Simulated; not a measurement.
# Zn2Cs4Se4, r2SCAN: a self-consistent calculation at fixed positions

Program: an electronic-structure code (development build), plane waves with its own PAW datasets. The cell is a known structure type with other elements put in, at an estimated volume. It was generated, and needn't be a real material.

## Input

Lengths are in Å, energies in eV and positions fractional. Keys for the starting density, mixing and convergence are left out.

```yaml
crystal:
  lattice:
    - [8.057687, 0.0, 0.0]
    - [0.0, 10.169644, 0.0]
    - [0.0, 0.0, 4.637977]
  atoms:
    - { symbol: Zn, position: [0.5, 0.5, 0.0] }
    - { symbol: Zn, position: [0.0, 0.0, 0.0] }
    - { symbol: Cs, position: [0.39222, 0.83311, 0.5] }
    - { symbol: Cs, position: [0.60778, 0.16689, 0.5] }
    - { symbol: Cs, position: [0.89222, 0.66689, 0.5] }
    - { symbol: Cs, position: [0.10778, 0.33311, 0.5] }
    - { symbol: Se, position: [0.23025, 0.59445, 0.0] }
    - { symbol: Se, position: [0.76975, 0.40555, 0.0] }
    - { symbol: Se, position: [0.73025, 0.90555, 0.0] }
    - { symbol: Se, position: [0.26975, 0.09445, 0.0] }
kpoints:
  mp_grid: { grid: [3, 2, 4], shift: [0.0, 0.5, 0.0] }
magnetization:
  spin_polarized: false
scf:
  occupations: { method: fermi_dirac }
  lower_state_search: "off"
hamiltonian:
  pseudopotentials: { kind: paw }
  xc: r2scan
basis:
  ecutwfc: 500
```

## Result

- Free energy: -51318.3250 eV per cell, -5131.8325 eV per atom (its zero depends on the PAW datasets)
- Energy extrapolated to zero smearing: -51318.3250 eV per cell
- Valence electrons: 124
- k-points at the start of the run: 6
- Spin: not polarised

Electrons near each atom are the smooth valence density's integral over a sphere (radii in Å: Zn 1.40, Cs 1.40, Se 1.40). The spheres may overlap, only waves up to 11 Å⁻¹ are summed, and the values aren't ionic charges.

| Atom | Electrons |
|---|---|
| Zn 1 | 11.10 |
| Zn 2 | 11.10 |
| Cs 3 | 6.70 |
| Cs 4 | 6.70 |
| Cs 5 | 6.70 |
| Cs 6 | 6.70 |
| Se 7 | 15.00 |
| Se 8 | 15.00 |
| Se 9 | 15.00 |
| Se 10 | 15.00 |

Long-wave Fourier components of the smooth valence density, as its integral over the cell times exp(-iG·r), in electrons:

| h k l | d, Å | Re | Im |
|---|---|---|---|
| 1 1 0 | 6.316 | 5.00 | 0.00 |
| 1 -1 0 | 6.316 | 5.00 | 0.00 |
| 0 2 0 | 5.085 | 29.9 | 0.00 |
| 0 0 1 | 4.638 | 52.7 | 0.00 |
| 1 2 0 | 4.300 | -37.9 | 0.00 |
| 1 -2 0 | 4.300 | 37.9 | 0.00 |
| 2 0 0 | 4.029 | -27.3 | 0.00 |
| 2 1 0 | 3.746 | -8.15 | 0.00 |
| 2 -1 0 | 3.746 | 8.15 | 0.00 |
| 1 1 1 | 3.738 | 20.3 | 0.00 |
| 1 1 -1 | 3.738 | 20.3 | 0.00 |
| 1 -1 1 | 3.738 | 20.3 | 0.00 |
| 1 -1 -1 | 3.738 | 20.3 | 0.00 |
| 0 2 1 | 3.427 | 43.3 | 0.00 |

This state isn't known to be the ground state.
